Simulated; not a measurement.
# Ca8Bi16Pd, r2SCAN: a self-consistent calculation at fixed positions

Program: an electronic-structure code (development build), plane waves with its own PAW datasets. The cell is a crystal's, with a point defect. It was generated, and needn't be a real material.

## Input

Lengths are in Å, energies in eV and positions fractional. Keys for the starting density, mixing and convergence are left out.

```yaml
crystal:
  lattice:
    - [9.566049, -0.012027, 0.005882]
    - [2.399551, -8.687987, -4.676356]
    - [2.377697, 8.678398, -4.669742]
  atoms:
    - { symbol: Ca, position: [0.339622, 0.27025, 0.463538] }
    - { symbol: Ca, position: [0.062159, 0.786154, 0.963103] }
    - { symbol: Ca, position: [0.797789, 0.271058, 0.465799] }
    - { symbol: Ca, position: [0.550972, 0.785834, 0.973538] }
    - { symbol: Ca, position: [0.410404, 0.207362, 0.028338] }
    - { symbol: Ca, position: [0.194909, 0.72811, 0.530658] }
    - { symbol: Ca, position: [0.924006, 0.234717, 0.044339] }
    - { symbol: Ca, position: [0.700985, 0.710988, 0.513245] }
    - { symbol: Bi, position: [0.037329, 0.461548, 0.347386] }
    - { symbol: Bi, position: [0.552032, 0.455894, 0.307768] }
    - { symbol: Bi, position: [0.344108, 0.929023, 0.790784] }
    - { symbol: Bi, position: [0.775777, 0.938282, 0.800528] }
    - { symbol: Bi, position: [0.186826, 0.052181, 0.18255] }
    - { symbol: Bi, position: [0.693784, 0.050281, 0.183689] }
    - { symbol: Bi, position: [0.426412, 0.567805, 0.707953] }
    - { symbol: Bi, position: [0.922762, 0.574989, 0.699911] }
    - { symbol: Bi, position: [0.316438, 0.625303, 0.123699] }
    - { symbol: Bi, position: [0.051387, 0.132772, 0.620621] }
    - { symbol: Bi, position: [0.82681, 0.646426, 0.119247] }
    - { symbol: Bi, position: [0.554574, 0.152972, 0.635561] }
    - { symbol: Bi, position: [0.443002, 0.878253, 0.394145] }
    - { symbol: Bi, position: [0.172541, 0.385346, 0.898514] }
    - { symbol: Bi, position: [0.931709, 0.873874, 0.376724] }
    - { symbol: Bi, position: [0.684388, 0.357752, 0.873689] }
    - { symbol: Pd, position: [0.181494, 0.944973, 0.348062] }
kpoints:
  mp_grid: { grid: [2, 3, 3], shift: [0.5, 0.0, 0.5] }
magnetization:
  spin_polarized: false
scf:
  occupations: { method: fermi_dirac }
  lower_state_search: "off"
hamiltonian:
  pseudopotentials: { kind: paw }
  xc: r2scan
basis:
  ecutwfc: 500
```

## Result

- Free energy: -220147.7411 eV per cell, -8805.9096 eV per atom (its zero depends on the PAW datasets)
- Energy extrapolated to zero smearing: -220147.5791 eV per cell
- Valence electrons: 338
- k-points at the start of the run: 9
- Spin: not polarised

Electrons near each atom are the smooth valence density's integral over a sphere (radii in Å: Ca 1.40, Bi 1.40, Pd 1.40). The spheres may overlap, only waves up to 11 Å⁻¹ are summed, and the values aren't ionic charges.

| Atom | Electrons |
|---|---|
| Ca 1 | 8.34 |
| Ca 2 | 8.38 |
| Ca 3 | 8.36 |
| Ca 4 | 8.38 |
| Ca 5 | 8.38 |
| Ca 6 | 8.36 |
| Ca 7 | 8.31 |
| Ca 8 | 8.43 |
| Bi 9 | 12.91 |
| Bi 10 | 12.85 |
| Bi 11 | 12.90 |
| Bi 12 | 12.87 |
| Bi 13 | 13.06 |
| Bi 14 | 12.88 |
| Bi 15 | 12.87 |
| Bi 16 | 12.88 |
| Bi 17 | 12.86 |
| Bi 18 | 13.07 |
| Bi 19 | 12.84 |
| Bi 20 | 12.84 |
| Bi 21 | 12.89 |
| Bi 22 | 12.83 |
| Bi 23 | 12.89 |
| Bi 24 | 12.82 |
| Pd 25 | 17.99 |

Long-wave Fourier components of the smooth valence density, as its integral over the cell times exp(-iG·r), in electrons:

| h k l | d, Å | Re | Im |
|---|---|---|---|
| 0 1 -1 | 8.683 | -23.1 | 9.90 |
| 1 0 0 | 8.521 | 2.14 | -10.5 |
| 0 1 0 | 8.235 | 16.9 | 11.4 |
| 0 0 1 | 8.229 | -10.7 | -11.6 |
| 1 1 0 | 7.651 | 7.81 | -8.02 |
| 1 0 1 | 7.635 | -17.4 | -5.62 |
| 1 1 -1 | 6.087 | 0.72 | 19.6 |
| 1 -1 1 | 6.076 | -15.6 | 5.29 |
| 1 1 1 | 5.219 | -17.7 | -2.61 |
| 1 0 -1 | 5.005 | 7.33 | 16.6 |
| 1 -1 0 | 5.002 | -5.04 | -15.0 |
| 0 2 -1 | 4.923 | -12.7 | 11.7 |
| 0 1 -2 | 4.920 | -0.56 | -10.6 |
| 1 2 -1 | 4.793 | -12.9 | 13.9 |

This state isn't known to be the ground state.
